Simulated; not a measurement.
# Sc2Ge2Pt2, r2SCAN: a self-consistent calculation at fixed positions

Program: an electronic-structure code (development build), plane waves with its own PAW datasets. The cell is a known structure type with other elements put in, at an estimated volume. It was generated, and needn't be a real material.

## Input

Lengths are in Å, energies in eV and positions fractional. Keys for the starting density, mixing and convergence are left out.

```yaml
crystal:
  lattice:
    - [2.127372, 3.684716, 0.0]
    - [-2.127372, 3.684716, 0.0]
    - [0.0, 0.0, 6.760859]
  atoms:
    - { symbol: Sc, position: [0.0, 0.0, 0.0012] }
    - { symbol: Sc, position: [0.0, 0.0, 0.5012] }
    - { symbol: Ge, position: [0.3333, 0.3334, 0.298] }
    - { symbol: Ge, position: [0.6666, 0.6667, 0.798] }
    - { symbol: Pt, position: [0.3333, 0.3334, 0.7] }
    - { symbol: Pt, position: [0.6666, 0.6667, 0.2] }
kpoints:
  mp_grid: { grid: [5, 5, 3], shift: [0.0, 0.0, 0.0] }
magnetization:
  spin_polarized: false
scf:
  occupations: { method: gaussian, width: 0.0188 }
  lower_state_search: "off"
hamiltonian:
  pseudopotentials: { kind: paw }
  xc: r2scan
basis:
  ecutwfc: 500
```

## Result

- Free energy: -37967.2493 eV per cell, -6327.8749 eV per atom (its zero depends on the PAW datasets)
- Energy extrapolated to zero smearing: -37967.2484 eV per cell
- Valence electrons: 86
- k-points at the start of the run: 24
- Spin: not polarised

Electrons near each atom are the smooth valence density's integral over a sphere (radii in Å: Sc 1.40, Ge 1.40, Pt 1.40). The spheres may overlap, only waves up to 11 Å⁻¹ are summed, and the values aren't ionic charges.

| Atom | Electrons |
|---|---|
| Sc 1 | 9.54 |
| Sc 2 | 9.54 |
| Ge 3 | 13.24 |
| Ge 4 | 13.24 |
| Pt 5 | 17.24 |
| Pt 6 | 17.24 |

Long-wave Fourier components of the smooth valence density, as the integral over the cell of the density times exp(-iG·r), in electrons:

| h k l | d, Å | Re | Im |
|---|---|---|---|
| 0 1 0 | 3.685 | -8.92 | 0.01 |
| 1 0 0 | 3.685 | -8.92 | -0.01 |
| 1 1 0 | 3.685 | -8.90 | 0.00 |
| 0 0 2 | 3.380 | -22.6 | -2.70 |
| 0 1 1 | 3.235 | 2.50 | 11.4 |
| 0 1 -1 | 3.235 | -2.49 | 11.4 |
| 1 0 1 | 3.235 | 2.49 | 11.4 |
| 1 0 -1 | 3.235 | -2.50 | 11.4 |
| 1 1 1 | 3.235 | -2.49 | -11.4 |
| 1 1 -1 | 3.235 | 2.49 | -11.4 |
| 0 1 2 | 2.491 | 24.8 | 0.12 |
| 0 1 -2 | 2.491 | 24.8 | -0.13 |
| 1 0 2 | 2.491 | 24.8 | 0.13 |
| 1 0 -2 | 2.491 | 24.8 | -0.12 |

This state isn't known to be the ground state.
